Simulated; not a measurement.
# O2BeH4Cl2, a composed functional: a self-consistent calculation at fixed positions

Program: an electronic-structure code (development build), plane waves with its own PAW datasets. The cell is a known structure type with other elements put in, at an estimated volume. It was generated, and needn't be a real material.

## Input

Lengths are in Å, energies in eV and positions fractional. Keys for the starting density, mixing and convergence are left out.

```yaml
crystal:
  lattice:
    - [3.544551, 4.10679, 0.0]
    - [3.544551, -4.10679, 0.0]
    - [0.502065, 0.0, -3.484112]
  atoms:
    - { symbol: O, position: [0.2419, 0.7581, 0.0] }
    - { symbol: O, position: [0.7581, 0.2419, 0.0] }
    - { symbol: Be, position: [0.0, 0.0, 0.0] }
    - { symbol: H, position: [0.3866, 0.7704, 0.8558] }
    - { symbol: H, position: [0.2296, 0.6134, 0.1442] }
    - { symbol: H, position: [0.6134, 0.2296, 0.1442] }
    - { symbol: H, position: [0.7704, 0.3866, 0.8558] }
    - { symbol: Cl, position: [0.2381, 0.2381, 0.4396] }
    - { symbol: Cl, position: [0.7619, 0.7619, 0.5604] }
kpoints:
  mp_grid: { grid: [2, 2, 4], shift: [0, 0, 0] }
magnetization:
  spin_polarized: false
scf:
  occupations: { method: cold, width: 0.1148 }
hamiltonian:
  pseudopotentials: { kind: paw }
  xc:
    exchange: pbe
    correlation: pbe
    exx: { coeff: 0.115, omega: 0.335 }
basis:
  ecutwfc: 420
```

## Result

The hybrid ran on the mesh above. Its free energy and density were then corrected to a 4×4×5 mesh, by adding the change that a PBE run showed between the two meshes.

- Free energy: -3454.0967 eV per cell, -383.7885 eV per atom (its zero depends on the PAW datasets)
- Valence electrons: 32
- k-points at the start of the run: 9
- Spin: not polarised

Electrons near each atom are the smooth valence density's integral over a sphere (radii in Å: O 0.95, Be 1.31, H 0.66, Cl 1.28). The spheres may overlap, only waves up to 11 Å⁻¹ are summed, and the values aren't ionic charges.

| Atom | Electrons |
|---|---|
| O 1 | 6.18 |
| O 2 | 6.18 |
| Be 3 | 1.48 |
| H 4 | 1.30 |
| H 5 | 1.30 |
| H 6 | 1.30 |
| H 7 | 1.30 |
| Cl 8 | 6.24 |
| Cl 9 | 6.24 |

Long-wave Fourier components of the smooth valence density, as its integral over the cell times exp(-iG·r), in electrons:

| h k l | d, Å | Re | Im |
|---|---|---|---|
| 0 1 0 | 5.335 | 1.62 | 0.00 |
| 1 0 0 | 5.335 | 1.62 | 0.00 |
| 1 -1 0 | 4.107 | -1.83 | 0.00 |
| 1 1 0 | 3.508 | 3.22 | 0.00 |
| 0 0 1 | 3.484 | 3.83 | 0.00 |
| 0 1 1 | 3.074 | -3.05 | 0.00 |
| 1 0 1 | 3.074 | -3.05 | 0.00 |
| 0 1 -1 | 2.782 | 2.48 | 0.00 |
| 1 0 -1 | 2.782 | 2.48 | 0.00 |
| 1 1 1 | 2.670 | 15.2 | 0.00 |
| 0 2 0 | 2.667 | -14.7 | 0.00 |
| 2 0 0 | 2.667 | -14.7 | 0.00 |
| 1 -1 1 | 2.657 | -14.4 | 0.00 |
| 1 -1 -1 | 2.657 | -14.4 | 0.00 |

This state isn't known to be the ground state.
